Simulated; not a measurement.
# Zn18O18, PBE +U: a self-consistent calculation at fixed positions

Program: an electronic-structure code (development build), plane waves with its own PAW datasets. The cell is a crystal's, with a point defect. It was generated, and needn't be a real material.

## Input

Lengths are in Å, energies in eV and positions fractional. Keys for the starting density, mixing and convergence are left out.

```yaml
crystal:
  lattice:
    - [9.86462521, 0.0, 0.0]
    - [-4.9323126, 8.54301603, 0.0]
    - [0.0, 0.0, 5.31045657]
  atoms:
    - { symbol: Zn, position: [0.111111111, 0.888888889, 0.0] }
    - { symbol: Zn, position: [0.111111111, 0.222222222, 0.0] }
    - { symbol: Zn, position: [0.120456021, 0.56022801, 0.005088303] }
    - { symbol: Zn, position: [0.444444444, 0.888888889, 0.0] }
    - { symbol: Zn, position: [0.444444444, 0.222222222, 0.0] }
    - { symbol: Zn, position: [0.444444444, 0.555555556, 0.0] }
    - { symbol: Zn, position: [0.777777778, 0.888888889, 0.0] }
    - { symbol: Zn, position: [0.773105323, 0.212877313, 0.005088303] }
    - { symbol: Zn, position: [0.773105323, 0.56022801, 0.005088303] }
    - { symbol: Zn, position: [0.222222222, 0.777777778, 0.5] }
    - { symbol: Zn, position: [0.222222222, 0.111111111, 0.5] }
    - { symbol: Zn, position: [0.222222222, 0.444444444, 0.5] }
    - { symbol: Zn, position: [0.555555556, 0.777777778, 0.5] }
    - { symbol: Zn, position: [0.555555556, 0.111111111, 0.5] }
    - { symbol: Zn, position: [0.555555556, 0.444444444, 0.5] }
    - { symbol: Zn, position: [0.888888889, 0.777777778, 0.5] }
    - { symbol: Zn, position: [0.888888889, 0.111111111, 0.5] }
    - { symbol: Zn, position: [0.888888889, 0.444444444, 0.484128923] }
    - { symbol: O, position: [0.111111111, 0.888888889, 0.379] }
    - { symbol: O, position: [0.111111111, 0.222222222, 0.379] }
    - { symbol: O, position: [0.111111111, 0.555555556, 0.379] }
    - { symbol: O, position: [0.444444444, 0.888888889, 0.379] }
    - { symbol: O, position: [0.444444444, 0.222222222, 0.379] }
    - { symbol: O, position: [0.444444444, 0.555555556, 0.379] }
    - { symbol: O, position: [0.777777778, 0.888888889, 0.379] }
    - { symbol: O, position: [0.777777778, 0.222222222, 0.379] }
    - { symbol: O, position: [0.777777778, 0.555555556, 0.379] }
    - { symbol: O, position: [0.222222222, 0.777777778, 0.879] }
    - { symbol: O, position: [0.222222222, 0.111111111, 0.879] }
    - { symbol: O, position: [0.222222222, 0.444444444, 0.879] }
    - { symbol: O, position: [0.555555556, 0.777777778, 0.879] }
    - { symbol: O, position: [0.555555556, 0.111111111, 0.879] }
    - { symbol: O, position: [0.555555556, 0.444444444, 0.879] }
    - { symbol: O, position: [0.888888889, 0.777777778, 0.879] }
    - { symbol: O, position: [0.888888889, 0.111111111, 0.879] }
    - { symbol: O, position: [0.888888889, 0.444444444, 0.879], spin: 1.0 }
kpoints:
  mp_grid: { grid: [2, 2, 4], shift: [0.0, 0.0, 0.0] }
magnetization:
  spin_polarized: true
scf:
  occupations: { method: fermi_dirac }
hamiltonian:
  pseudopotentials: { kind: paw }
  xc: pbe
  hubbard:
    projectors: all-electron-ortho-atomic
    sites: [{ species: O, l: p, u_eff: 8.81 }]
basis:
  ecutwfc: 420
total_charge: 1
```

## Result

- Free energy: -69927.9662 eV per cell, -1942.4435 eV per atom (its zero depends on the PAW datasets)
- Energy extrapolated to zero smearing: -69927.9658 eV per cell
- Valence electrons: 323
- k-points at the start of the run: 12 (the crystal's symmetry wasn't imposed)
- Spin: collinear

Electrons near each atom are the smooth valence density's integral over a sphere (radii in Å: Zn 1.40, O 0.95). The spheres may overlap, only waves up to 11 Å⁻¹ are summed, and the values aren't ionic charges. The spin moments are the program's own, from other spheres that don't overlap.

| Atom | Electrons | Spin moment, μB |
|---|---|---|
| Zn 1 | 11.54 | 0.00 |
| Zn 2 | 11.53 | 0.00 |
| Zn 3 | 11.53 | 0.02 |
| Zn 4 | 11.54 | 0.00 |
| Zn 5 | 11.53 | 0.00 |
| Zn 6 | 11.54 | 0.00 |
| Zn 7 | 11.54 | 0.00 |
| Zn 8 | 11.50 | 0.04 |
| Zn 9 | 11.53 | 0.02 |
| Zn 10 | 11.54 | 0.00 |
| Zn 11 | 11.53 | 0.00 |
| Zn 12 | 11.54 | 0.00 |
| Zn 13 | 11.53 | 0.00 |
| Zn 14 | 11.54 | 0.00 |
| Zn 15 | 11.54 | 0.00 |
| Zn 16 | 11.54 | 0.00 |
| Zn 17 | 11.54 | 0.00 |
| Zn 18 | 11.53 | 0.01 |
| O 19 | 5.80 | 0.00 |
| O 20 | 5.80 | 0.00 |
| O 21 | 5.80 | 0.00 |
| O 22 | 5.80 | 0.00 |
| O 23 | 5.80 | 0.00 |
| O 24 | 5.80 | 0.00 |
| O 25 | 5.80 | 0.00 |
| O 26 | 5.80 | 0.01 |
| O 27 | 5.80 | 0.00 |
| O 28 | 5.80 | 0.01 |
| O 29 | 5.80 | 0.00 |
| O 30 | 5.80 | 0.00 |
| O 31 | 5.80 | 0.00 |
| O 32 | 5.80 | 0.02 |
| O 33 | 5.80 | 0.00 |
| O 34 | 5.80 | 0.01 |
| O 35 | 5.80 | 0.02 |
| O 36 | 5.54 | 0.73 |

Long-wave Fourier components of the smooth valence density, as its integral over the cell times exp(-iG·r), in electrons:

| h k l | d, Å | Re | Im |
|---|---|---|---|
| 1 0 0 | 8.543 | -1.29 | -0.60 |
| 0 1 0 | 8.543 | 1.11 | 0.83 |
| 1 -1 0 | 8.543 | 1.16 | 0.82 |
| 0 0 1 | 5.311 | -0.27 | -2.24 |
| 1 1 0 | 4.932 | 0.85 | 1.49 |
| 2 -1 0 | 4.932 | 0.89 | 1.55 |
| 1 -2 0 | 4.932 | -1.72 | 0.01 |
| 1 0 1 | 4.510 | 0.06 | -1.69 |
| 1 0 -1 | 4.510 | -2.24 | 0.76 |
| 0 1 1 | 4.510 | 0.43 | 2.29 |
| 0 1 -1 | 4.510 | 1.40 | -0.88 |
| 1 -1 1 | 4.510 | 0.46 | 2.32 |
| 1 -1 -1 | 4.510 | 1.43 | -0.90 |
| 2 0 0 | 4.271 | -1.43 | -1.56 |

This state isn't known to be the ground state.
